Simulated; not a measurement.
# Cr8Ti4, a composed functional: a self-consistent calculation at fixed positions

Program: an electronic-structure code (development build), plane waves with its own PAW datasets. The cell is disordered. It was generated, and needn't be a real material.

## Input

Lengths are in Å, energies in eV and positions fractional. Keys for the starting density, mixing and convergence are left out.

```yaml
crystal:
  lattice:
    - [5.725859, 0.013453, -1.185246]
    - [0.558427, 4.686724, 1.005179]
    - [0.402709, -0.378838, 6.265451]
  atoms:
    - { symbol: Cr, position: [0.325996, 0.65146, 0.020603] }
    - { symbol: Cr, position: [0.415046, 0.560227, 0.473647] }
    - { symbol: Cr, position: [0.394211, 0.102457, 0.853762] }
    - { symbol: Cr, position: [0.117291, 0.68526, 0.668861] }
    - { symbol: Cr, position: [0.656313, 0.799962, 0.173626] }
    - { symbol: Cr, position: [0.779664, 0.444128, 0.651824] }
    - { symbol: Cr, position: [0.664129, 0.34418, 0.049906] }
    - { symbol: Cr, position: [0.033378, 0.376203, 0.97689] }
    - { symbol: Ti, position: [0.864194, 0.957054, 0.863043] }
    - { symbol: Ti, position: [0.365573, 0.146267, 0.24385] }
    - { symbol: Ti, position: [0.05949, 0.787282, 0.265812] }
    - { symbol: Ti, position: [0.09776, 0.199288, 0.522743] }
kpoints:
  mp_grid: { grid: [3, 4, 3], shift: [0.5, 0.5, 0.0] }
magnetization:
  spin_polarized: false
scf:
  occupations: { method: fermi_dirac }
  lower_state_search: "off"
hamiltonian:
  pseudopotentials: { kind: paw }
  xc: { exchange: r2scan, correlation: pbesol }
basis:
  ecutwfc: 500
```

## Result

- Free energy: -37109.9826 eV per cell, -3092.4985 eV per atom (its zero depends on the PAW datasets)
- Energy extrapolated to zero smearing: -37109.7326 eV per cell
- Valence electrons: 160
- k-points at the start of the run: 18
- Spin: not polarised

Electrons near each atom are the smooth valence density's integral over a sphere (radii in Å: Cr 1.40, Ti 1.40). The spheres may overlap, only waves up to 11 Å⁻¹ are summed, and the values aren't ionic charges.

| Atom | Electrons |
|---|---|
| Cr 1 | 14.22 |
| Cr 2 | 13.71 |
| Cr 3 | 13.68 |
| Cr 4 | 14.06 |
| Cr 5 | 13.93 |
| Cr 6 | 13.82 |
| Cr 7 | 13.89 |
| Cr 8 | 14.12 |
| Ti 9 | 11.24 |
| Ti 10 | 11.40 |
| Ti 11 | 11.42 |
| Ti 12 | 11.25 |

Long-wave Fourier components of the smooth valence density, as its integral over the cell times exp(-iG·r), in electrons:

| h k l | d, Å | Re | Im |
|---|---|---|---|
| 0 0 1 | 6.139 | 20.4 | 2.89 |
| 1 0 0 | 5.763 | 2.16 | -12.4 |
| 0 1 0 | 4.744 | -15.0 | 1.94 |
| 1 0 -1 | 4.565 | -6.33 | -6.81 |
| 0 1 1 | 4.104 | 18.2 | -10.3 |
| 1 0 1 | 3.913 | -9.99 | 25.3 |
| 1 1 0 | 3.851 | 4.71 | 0.57 |
| 1 -1 0 | 3.499 | -5.74 | -5.12 |
| 0 1 -1 | 3.480 | -1.86 | 0.74 |
| 1 -1 -1 | 3.372 | -17.7 | 18.5 |
| 1 1 1 | 3.314 | -6.70 | 8.36 |
| 1 1 -1 | 3.212 | -9.29 | 1.89 |
| 0 0 2 | 3.070 | 10.5 | -12.0 |
| 1 0 -2 | 2.900 | -16.4 | -5.53 |

This state isn't known to be the ground state.
